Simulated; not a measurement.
# Cs2Cr2Cl6, RPBE +U: a self-consistent calculation at fixed positions

Program: an electronic-structure code (development build), plane waves with its own PAW datasets. The cell is strained, with displaced atoms. It was generated, and needn't be a real material.

## Input

Lengths are in Å, energies in eV and positions fractional. Keys for the starting density, mixing and convergence are left out.

```yaml
crystal:
  lattice:
    - [3.656949, 6.401082, 0.053331]
    - [-3.697603, 6.424554, 0.063036]
    - [-0.008325, 0.057629, 6.37458]
  atoms:
    - { symbol: Cs, position: [0.345334, 0.316345, 0.706145] }
    - { symbol: Cs, position: [0.694655, 0.637558, 0.265034] }
    - { symbol: Cr, position: [0.982578, 0.004984, 0.97153] }
    - { symbol: Cr, position: [0.030731, 0.033619, 0.494344] }
    - { symbol: Cl, position: [0.115992, 0.717137, 0.24894] }
    - { symbol: Cl, position: [0.323672, 0.835343, 0.779254] }
    - { symbol: Cl, position: [0.201172, 0.181953, 0.288933] }
    - { symbol: Cl, position: [0.893962, 0.255285, 0.770791] }
    - { symbol: Cl, position: [0.659928, 0.168096, 0.227123] }
    - { symbol: Cl, position: [0.871249, 0.831598, 0.806187] }
kpoints:
  mp_grid: { grid: [3, 3, 3], shift: [0.5, 0.5, 0.5] }
magnetization:
  spin_polarized: false
scf:
  occupations: { method: fermi_dirac }
  lower_state_search: "off"
hamiltonian:
  pseudopotentials: { kind: paw }
  xc: rpbe
  hubbard:
    projectors: all-electron-ortho-atomic
    sites: [{ species: Cr, l: d, u_eff: 3.46 }]
basis:
  ecutwfc: 420
```

## Result

- Free energy: -24629.3606 eV per cell, -2462.9361 eV per atom (its zero depends on the PAW datasets)
- Energy extrapolated to zero smearing: -24629.3603 eV per cell
- Valence electrons: 88
- k-points at the start of the run: 14
- Spin: not polarised

Electrons near each atom are the smooth valence density's integral over a sphere (radii in Å: Cs 1.40, Cr 1.40, Cl 1.28). The spheres may overlap, only waves up to 11 Å⁻¹ are summed, and the values aren't ionic charges.

| Atom | Electrons |
|---|---|
| Cs 1 | 6.70 |
| Cs 2 | 6.69 |
| Cr 3 | 13.60 |
| Cr 4 | 12.92 |
| Cl 5 | 6.24 |
| Cl 6 | 6.24 |
| Cl 7 | 6.25 |
| Cl 8 | 6.50 |
| Cl 9 | 6.21 |
| Cl 10 | 6.34 |

Eigenvalues of the Hubbard occupation matrices (for one spin):

- Cr 3 3d: 0.10 0.17 0.22 0.96 0.98
- Cr 4 3d: 0.06 0.12 0.20 0.98 0.99

Long-wave Fourier components of the smooth valence density, as its integral over the cell times exp(-iG·r), in electrons:

| h k l | d, Å | Re | Im |
|---|---|---|---|
| 1 1 0 | 6.412 | 23.5 | -1.56 |
| 0 1 0 | 6.397 | 27.8 | -4.45 |
| 0 0 1 | 6.374 | 0.84 | 1.15 |
| 1 0 0 | 6.362 | 27.8 | -2.33 |
| 1 1 1 | 4.562 | 3.81 | 11.3 |
| 0 1 1 | 4.541 | 3.29 | 9.63 |
| 1 0 1 | 4.518 | 4.36 | 9.89 |
| 0 1 -1 | 4.490 | 1.19 | 0.94 |
| 1 0 -1 | 4.488 | -1.20 | 3.81 |
| 1 1 -1 | 4.480 | 3.20 | 1.81 |
| 1 2 0 | 3.706 | 19.7 | -2.27 |
| 2 1 0 | 3.686 | 18.9 | -1.11 |
| 1 -1 0 | 3.677 | 22.0 | -2.00 |
| 1 2 1 | 3.228 | 4.85 | 7.42 |

A later search on this cell and these settings reached a lower state, so the state above isn't the ground state.
